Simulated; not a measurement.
# I2Tl4As6, revPBE: a self-consistent calculation at fixed positions

Program: an electronic-structure code (development build), plane waves with its own PAW datasets. The cell is a known structure type with other elements put in, then strained and with its atoms displaced. It was generated, and needn't be a real material.

## Input

Lengths are in Å, energies in eV and positions fractional. Keys for the starting density, mixing and convergence are left out.

```yaml
crystal:
  lattice:
    - [4.182976, 4.902163, -0.193975]
    - [4.325654, -5.027621, 0.053607]
    - [1.612287, 0.179818, -7.838033]
  atoms:
    - { symbol: I, position: [0.619689, 0.8674, 0.977421] }
    - { symbol: I, position: [0.8724, 0.616551, 0.472305] }
    - { symbol: Tl, position: [0.142119, 0.849149, 0.00453] }
    - { symbol: Tl, position: [0.859459, 0.139885, 0.498248] }
    - { symbol: Tl, position: [0.6498, 0.328078, 0.913522] }
    - { symbol: Tl, position: [0.349964, 0.636058, 0.414259] }
    - { symbol: As, position: [0.163358, 0.068942, 0.68805] }
    - { symbol: As, position: [0.081461, 0.162526, 0.183518] }
    - { symbol: As, position: [0.021957, 0.464887, 0.960049] }
    - { symbol: As, position: [0.464011, 0.043459, 0.456813] }
    - { symbol: As, position: [0.402711, 0.33251, 0.238339] }
    - { symbol: As, position: [0.313845, 0.396028, 0.740997] }
kpoints:
  mp_grid: { grid: [3, 3, 3], shift: [0.5, 0.5, 0.5] }
magnetization:
  spin_polarized: false
scf:
  occupations: { method: fermi_dirac }
  lower_state_search: "off"
hamiltonian:
  pseudopotentials: { kind: paw }
  xc: revpbe
total_charge: 1
basis:
  ecutwfc: 420
```

## Result

- Free energy: -90027.8138 eV per cell, -7502.3178 eV per atom (its zero depends on the PAW datasets)
- Energy extrapolated to zero smearing: -90027.7414 eV per cell
- Valence electrons: 175
- k-points at the start of the run: 14
- Spin: not polarised

Electrons near each atom are the smooth valence density's integral over a sphere (radii in Å: I 1.40, Tl 1.40, As 1.40). The spheres may overlap, only waves up to 11 Å⁻¹ are summed, and the values aren't ionic charges.

| Atom | Electrons |
|---|---|
| I 1 | 15.07 |
| I 2 | 15.07 |
| Tl 3 | 11.34 |
| Tl 4 | 11.34 |
| Tl 5 | 11.32 |
| Tl 6 | 11.30 |
| As 7 | 14.09 |
| As 8 | 14.08 |
| As 9 | 14.04 |
| As 10 | 13.99 |
| As 11 | 14.09 |
| As 12 | 14.04 |

Long-wave Fourier components of the smooth valence density, as its integral over the cell times exp(-iG·r), in electrons:

| h k l | d, Å | Re | Im |
|---|---|---|---|
| 0 0 1 | 7.803 | 0.70 | -1.01 |
| 0 1 0 | 6.492 | 1.69 | -23.6 |
| 1 0 0 | 6.246 | 3.04 | -22.3 |
| 1 0 1 | 5.425 | 6.28 | 5.21 |
| 0 1 1 | 5.366 | -4.54 | -1.05 |
| 1 -1 0 | 4.958 | 9.61 | -0.76 |
| 0 1 -1 | 4.684 | -5.12 | 2.37 |
| 1 0 -1 | 4.466 | 5.54 | -3.62 |
| 1 -1 1 | 4.286 | 0.88 | 4.95 |
| 1 1 0 | 4.151 | -15.2 | -0.10 |
| 1 -1 -1 | 4.091 | -4.25 | 8.04 |
| 1 1 1 | 4.050 | 0.11 | -1.62 |
| 0 0 2 | 3.901 | 29.8 | 14.4 |
| 1 0 2 | 3.647 | -8.07 | 20.9 |

This state isn't known to be the ground state.
